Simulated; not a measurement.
# I6Y2, PBE: a self-consistent calculation at fixed positions

Program: an electronic-structure code (development build), plane waves with its own PAW datasets. The cell is strained, with displaced atoms. It was generated, and needn't be a real material.

## Input

Lengths are in Å, energies in eV and positions fractional. Keys for the starting density, mixing and convergence are left out.

```yaml
crystal:
  lattice:
    - [7.553735, 0.015583, -0.002334]
    - [-3.763373, 6.59767, -0.010061]
    - [-3.774539, 2.181976, 7.074545]
  atoms:
    - { symbol: I, position: [0.042565, 0.568873, 0.244112] }
    - { symbol: I, position: [0.388157, 0.240509, 0.244796] }
    - { symbol: I, position: [0.793078, 0.915805, 0.237574] }
    - { symbol: I, position: [0.925305, 0.409759, 0.776247] }
    - { symbol: I, position: [0.584536, 0.737089, 0.735475] }
    - { symbol: I, position: [0.250476, 0.060287, 0.774102] }
    - { symbol: "Y", position: [0.199115, 0.804191, 0.526552] }
    - { symbol: "Y", position: [0.873712, 0.184196, 0.488552] }
kpoints:
  mp_grid: { grid: [3, 3, 3], shift: [0.5, 0.0, 0.0] }
magnetization:
  spin_polarized: false
scf:
  occupations: { method: fermi_dirac }
  lower_state_search: "off"
hamiltonian:
  pseudopotentials: { kind: paw }
  xc: pbe
basis:
  ecutwfc: 420
```

## Result

- Free energy: -52785.3785 eV per cell, -6598.1723 eV per atom (its zero depends on the PAW datasets)
- Energy extrapolated to zero smearing: -52785.3785 eV per cell
- Valence electrons: 124
- k-points at the start of the run: 14
- Spin: not polarised

Electrons near each atom are the smooth valence density's integral over a sphere (radii in Å: I 1.40, Y 1.40). The spheres may overlap, only waves up to 11 Å⁻¹ are summed, and the values aren't ionic charges.

| Atom | Electrons |
|---|---|
| I 1 | 15.17 |
| I 2 | 15.08 |
| I 3 | 15.10 |
| I 4 | 15.08 |
| I 5 | 15.15 |
| I 6 | 15.11 |
| Y 7 | 8.74 |
| Y 8 | 8.71 |

Long-wave Fourier components of the smooth valence density, as the integral over the cell of the density times exp(-iG·r), in electrons:

| h k l | d, Å | Re | Im |
|---|---|---|---|
| 0 0 1 | 7.077 | -12.5 | 0.45 |
| 0 1 0 | 6.313 | 6.74 | 0.42 |
| 1 0 0 | 6.272 | 16.2 | -1.92 |
| 1 -1 -1 | 6.253 | 10.6 | 1.22 |
| 0 1 1 | 5.600 | -9.70 | -3.19 |
| 1 0 -1 | 5.592 | -7.68 | 7.10 |
| 1 -1 0 | 5.575 | -5.51 | -1.49 |
| 0 1 -1 | 4.144 | -0.61 | -2.91 |
| 1 0 1 | 4.124 | -1.10 | -5.06 |
| 1 -1 -2 | 4.120 | -14.6 | 9.22 |
| 1 1 0 | 3.811 | -24.0 | -6.80 |
| 1 -2 -1 | 3.798 | -24.0 | 0.54 |
| 2 -1 -1 | 3.777 | -20.2 | -1.98 |
| 1 0 -2 | 3.570 | -0.56 | -5.88 |

This state isn't known to be the ground state.
